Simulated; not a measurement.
# Na4Br2Cl2, PBE: a self-consistent calculation at fixed positions

Program: an electronic-structure code (development build), plane waves with its own PAW datasets. The cell is a known structure type with other elements put in, then strained and with its atoms displaced. It was generated, and needn't be a real material.

## Input

Lengths are in Å, energies in eV and positions fractional. Keys for the starting density, mixing and convergence are left out.

```yaml
crystal:
  lattice:
    - [7.039794, -0.006484, 0.003522]
    - [-0.003976, 4.324078, 0.002038]
    - [0.00368, 0.003437, 7.29337]
  atoms:
    - { symbol: Na, position: [0.531473, 0.025589, 0.721554] }
    - { symbol: Na, position: [0.996648, 0.495289, 0.762388] }
    - { symbol: Na, position: [0.549158, 0.982758, 0.285856] }
    - { symbol: Na, position: [0.00805, 0.489023, 0.259368] }
    - { symbol: Br, position: [0.192748, 0.004137, 0.493158] }
    - { symbol: Br, position: [0.377947, 0.554404, 0.041536] }
    - { symbol: Cl, position: [0.685397, 0.510659, 0.486695] }
    - { symbol: Cl, position: [0.825412, 0.005816, 0.001892] }
kpoints:
  mp_grid: { grid: [3, 4, 3], shift: [0.5, 0.0, 0.0] }
magnetization:
  spin_polarized: false
scf:
  occupations: { method: fermi_dirac }
  lower_state_search: "off"
hamiltonian:
  pseudopotentials: { kind: paw }
  xc: pbe
basis:
  ecutwfc: 420
```

## Result

- Free energy: -13683.9461 eV per cell, -1710.4933 eV per atom (its zero depends on the PAW datasets)
- Energy extrapolated to zero smearing: -13683.9461 eV per cell
- Valence electrons: 64
- k-points at the start of the run: 19
- Spin: not polarised

Electrons near each atom are the smooth valence density's integral over a sphere (radii in Å: Na 1.40, Br 1.40, Cl 1.28). The spheres may overlap, only waves up to 11 Å⁻¹ are summed, and the values aren't ionic charges.

| Atom | Electrons |
|---|---|
| Na 1 | 8.17 |
| Na 2 | 8.13 |
| Na 3 | 8.26 |
| Na 4 | 8.18 |
| Br 5 | 6.10 |
| Br 6 | 6.09 |
| Cl 7 | 6.23 |
| Cl 8 | 6.20 |

Long-wave Fourier components of the smooth valence density, as its integral over the cell times exp(-iG·r), in electrons:

| h k l | d, Å | Re | Im |
|---|---|---|---|
| 0 0 1 | 7.293 | -3.24 | -2.46 |
| 1 0 0 | 7.040 | -1.37 | 5.28 |
| 1 0 1 | 5.068 | 1.95 | 1.30 |
| 1 0 -1 | 5.063 | 2.82 | -0.31 |
| 0 1 0 | 4.324 | 0.17 | 0.50 |
| 0 1 1 | 3.721 | 0.47 | 2.14 |
| 0 1 -1 | 3.718 | -3.46 | -0.18 |
| 1 -1 0 | 3.688 | -20.6 | 4.02 |
| 1 1 0 | 3.682 | -19.2 | 0.97 |
| 0 0 2 | 3.647 | -10.8 | 1.56 |
| 2 0 0 | 3.520 | 18.0 | -5.54 |
| 1 -1 -1 | 3.291 | -1.08 | 13.8 |
| 1 -1 1 | 3.291 | 6.19 | 11.3 |
| 1 1 1 | 3.288 | 4.19 | 10.4 |

This state isn't known to be the ground state.
